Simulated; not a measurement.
# Fe4Co4Si4, PBE: a self-consistent calculation at fixed positions

Program: an electronic-structure code (development build), plane waves with its own PAW datasets. The cell is a known structure type with other elements put in, then strained and with its atoms displaced. It was generated, and needn't be a real material.

## Input

Lengths are in Å, energies in eV and positions fractional. Keys for the starting density, mixing and convergence are left out.

```yaml
crystal:
  lattice:
    - [5.883252, -0.025604, 0.076978]
    - [-0.015466, 3.510587, -0.002606]
    - [0.088646, -0.004968, 6.669214]
  atoms:
    - { symbol: Fe, position: [0.031565, 0.167192, 0.840727] }
    - { symbol: Fe, position: [0.47834, 0.754743, 0.31203] }
    - { symbol: Fe, position: [0.525561, 0.287536, 0.676979] }
    - { symbol: Fe, position: [0.973743, 0.829081, 0.134084] }
    - { symbol: Co, position: [0.138806, 0.263405, 0.411079] }
    - { symbol: Co, position: [0.38127, 0.742919, 0.917978] }
    - { symbol: Co, position: [0.637051, 0.299354, 0.020371] }
    - { symbol: Co, position: [0.867485, 0.753148, 0.594738] }
    - { symbol: Si, position: [0.2384, 0.306839, 0.124876] }
    - { symbol: Si, position: [0.256249, 0.767765, 0.606661] }
    - { symbol: Si, position: [0.802097, 0.218547, 0.350447] }
    - { symbol: Si, position: [0.714699, 0.742512, 0.904292] }
kpoints:
  mp_grid: { grid: [3, 5, 3], shift: [0.0, 0.5, 0.5] }
magnetization:
  spin_polarized: false
scf:
  occupations: { method: fermi_dirac }
  lower_state_search: "off"
hamiltonian:
  pseudopotentials: { kind: paw }
  xc: pbe
basis:
  ecutwfc: 420
```

## Result

- Free energy: -40968.1535 eV per cell, -3414.0128 eV per atom (its zero depends on the PAW datasets)
- Energy extrapolated to zero smearing: -40967.8071 eV per cell
- Valence electrons: 148
- k-points at the start of the run: 23
- Spin: not polarised

Electrons near each atom are the smooth valence density's integral over a sphere (radii in Å: Fe 1.40, Co 1.39, Si 1.40). The spheres may overlap, only waves up to 11 Å⁻¹ are summed, and the values aren't ionic charges.

| Atom | Electrons |
|---|---|
| Fe 1 | 15.99 |
| Fe 2 | 15.72 |
| Fe 3 | 15.90 |
| Fe 4 | 16.31 |
| Co 5 | 17.58 |
| Co 6 | 17.68 |
| Co 7 | 17.82 |
| Co 8 | 17.09 |
| Si 9 | 4.47 |
| Si 10 | 4.09 |
| Si 11 | 4.08 |
| Si 12 | 5.87 |

Long-wave Fourier components of the smooth valence density, as the integral over the cell of the density times exp(-iG·r), in electrons:

| h k l | d, Å | Re | Im |
|---|---|---|---|
| 0 0 1 | 6.668 | 9.15 | 6.27 |
| 1 0 0 | 5.881 | -0.86 | 0.50 |
| 1 0 1 | 4.470 | -13.9 | 0.48 |
| 1 0 -1 | 4.354 | -3.37 | 6.48 |
| 0 1 0 | 3.510 | 3.80 | 1.33 |
| 0 0 2 | 3.334 | 8.54 | 5.51 |
| 0 1 -1 | 3.108 | -8.39 | 2.19 |
| 0 1 1 | 3.105 | 15.6 | 0.23 |
| 1 -1 0 | 3.026 | 17.6 | 0.14 |
| 1 1 0 | 3.003 | 14.3 | -3.78 |
| 2 0 0 | 2.941 | 34.9 | -0.94 |
| 1 0 2 | 2.934 | 32.1 | -1.70 |
| 1 0 -2 | 2.868 | -26.6 | 11.0 |
| 1 -1 1 | 2.771 | -6.61 | -2.37 |

This state isn't known to be the ground state. Spin polarisation was switched off, and a magnetic state may lie much lower.
